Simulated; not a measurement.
# TlBr, PBE: a self-consistent calculation at fixed positions

Program: an electronic-structure code (development build), plane waves with its own PAW datasets. The cell is a known structure type with other elements put in, then strained and with its atoms displaced. It was generated, and needn't be a real material.

## Input

Lengths are in Å, energies in eV and positions fractional. Keys for the starting density, mixing and convergence are left out.

```yaml
crystal:
  lattice:
    - [3.933308, -0.02272, -0.014891]
    - [-0.02272, 3.946903, -0.010554]
    - [-0.014891, -0.010554, 3.983826]
  atoms:
    - { symbol: Tl, position: [0.980219, 0.055843, 0.07268] }
    - { symbol: Br, position: [0.520329, 0.557638, 0.541767] }
kpoints:
  mp_grid: { grid: [5, 5, 5], shift: [0.0, 0.5, 0.0] }
magnetization:
  spin_polarized: false
scf:
  occupations: { method: fermi_dirac, width: 0.1015 }
  lower_state_search: "off"
hamiltonian:
  pseudopotentials: { kind: paw }
  xc: pbe
basis:
  ecutwfc: 420
```

## Result

- Free energy: -14228.9735 eV per cell, -7114.4867 eV per atom (its zero depends on the PAW datasets)
- Energy extrapolated to zero smearing: -14228.9735 eV per cell
- Valence electrons: 20
- k-points at the start of the run: 63
- Spin: not polarised

Electrons near each atom are the smooth valence density's integral over a sphere (radii in Å: Tl 1.40, Br 1.40). The spheres may overlap, only waves up to 11 Å⁻¹ are summed, and the values aren't ionic charges.

| Atom | Electrons |
|---|---|
| Tl 1 | 11.13 |
| Br 2 | 6.04 |

Long-wave Fourier components of the smooth valence density, as its integral over the cell times exp(-iG·r), in electrons:

| h k l | d, Å | Re | Im |
|---|---|---|---|
| 0 0 1 | 3.984 | 3.72 | -2.75 |
| 0 1 0 | 3.947 | 4.20 | -1.49 |
| 1 0 0 | 3.933 | 4.42 | 1.61 |
| 0 1 -1 | 2.811 | 8.91 | 0.42 |
| 1 0 -1 | 2.809 | 7.88 | 3.85 |
| 1 -1 0 | 2.802 | 8.14 | 3.51 |
| 0 1 1 | 2.796 | 6.45 | -6.07 |
| 1 0 1 | 2.788 | 8.31 | -3.02 |
| 1 1 0 | 2.770 | 8.31 | -2.58 |
| 1 -1 -1 | 2.294 | 1.73 | 3.29 |
| 1 -1 1 | 2.290 | 3.54 | 0.13 |
| 1 1 -1 | 2.284 | 3.44 | 1.41 |
| 1 1 1 | 2.264 | 2.78 | -2.15 |
| 0 0 2 | 1.992 | 2.95 | -3.37 |

This state isn't known to be the ground state.
